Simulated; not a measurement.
# Os7B4Eu4, a composed functional: a self-consistent calculation at fixed positions

Program: an electronic-structure code (development build), plane waves with its own PAW datasets. The system is an isolated atom, molecule or cluster in a periodic box.

## Input

Lengths are in Å, energies in eV and positions fractional. Keys for the starting density, mixing and convergence are left out.

```yaml
crystal:
  lattice:
    - [14.807705, 0.0, 0.0]
    - [0.0, 14.807705, 0.0]
    - [0.0, 0.0, 14.807705]
  atoms:
    - { symbol: Os, position: [0.5, 0.5, 0.286250031] }
    - { symbol: B, position: [0.404843401, 0.554938705, 0.393125015] }
    - { symbol: B, position: [0.595118544, 0.445061295, 0.393125015] }
    - { symbol: Os, position: [0.595137572, 0.335216842, 0.5] }
    - { symbol: Os, position: [0.5, 0.5, 0.5] }
    - { symbol: Os, position: [0.309724856, 0.5, 0.5] }
    - { symbol: Eu, position: [0.404862428, 0.335216842, 0.393125015] }
    - { symbol: B, position: [0.404843401, 0.554938705, 0.606874985] }
    - { symbol: B, position: [0.595118544, 0.445061295, 0.606874985] }
    - { symbol: Os, position: [0.5, 0.5, 0.713749969] }
    - { symbol: Eu, position: [0.404862428, 0.335216842, 0.606874985] }
    - { symbol: Os, position: [0.404862428, 0.664783158, 0.5] }
    - { symbol: Os, position: [0.690275144, 0.5, 0.5] }
    - { symbol: Eu, position: [0.595137572, 0.664783158, 0.393125015] }
    - { symbol: Eu, position: [0.595137572, 0.664783158, 0.606874985] }
kpoints:
  mp_grid: { grid: [1, 1, 1], shift: [0.0, 0.0, 0.0] }
magnetization:
  spin_polarized: false
scf:
  occupations: { method: fermi_dirac }
  lower_state_search: "off"
hamiltonian:
  pseudopotentials: { kind: paw }
  xc: { exchange: { b88: 0.13, rpbe: 0.87 }, correlation: lda }
basis:
  ecutwfc: 420
```

## Result

- Free energy: -116437.0458 eV per cell, -7762.4697 eV per atom (its zero depends on the PAW datasets)
- Energy extrapolated to zero smearing: -116435.9862 eV per cell
- Valence electrons: 192
- k-points at the start of the run: 1
- Spin: not polarised

Electrons near each atom are the smooth valence density's integral over a sphere (radii in Å: Os 1.40, B 1.15, Eu 1.40). The spheres may overlap, only waves up to 11 Å⁻¹ are summed, and the values aren't ionic charges.

| Atom | Electrons |
|---|---|
| Os 1 | 14.58 |
| B 2 | 2.71 |
| B 3 | 2.71 |
| Os 4 | 14.67 |
| Os 5 | 14.95 |
| Os 6 | 14.67 |
| Eu 7 | 14.77 |
| B 8 | 2.71 |
| B 9 | 2.71 |
| Os 10 | 14.58 |
| Eu 11 | 14.77 |
| Os 12 | 14.67 |
| Os 13 | 14.67 |
| Eu 14 | 14.77 |
| Eu 15 | 14.77 |

Long-wave Fourier components of the smooth valence density, as its integral over the cell times exp(-iG·r), in electrons:

| h k l | d, Å | Re | Im |
|---|---|---|---|
| 0 0 1 | 14.808 | -146 | 0.00 |
| 0 1 0 | 14.808 | -139 | 0.00 |
| 1 0 0 | 14.808 | -148 | 0.00 |
| 0 1 1 | 10.471 | 102 | 0.00 |
| 0 1 -1 | 10.471 | 102 | 0.00 |
| 1 0 1 | 10.471 | 107 | 0.00 |
| 1 0 -1 | 10.471 | 107 | 0.00 |
| 1 1 0 | 10.471 | 92.3 | 0.00 |
| 1 -1 0 | 10.471 | 119 | 0.00 |
| 1 1 1 | 8.549 | -65.0 | 0.00 |
| 1 1 -1 | 8.549 | -65.0 | 0.00 |
| 1 -1 1 | 8.549 | -79.6 | 0.00 |
| 1 -1 -1 | 8.549 | -79.6 | 0.00 |
| 0 0 2 | 7.404 | 62.9 | 0.00 |

This state isn't known to be the ground state.
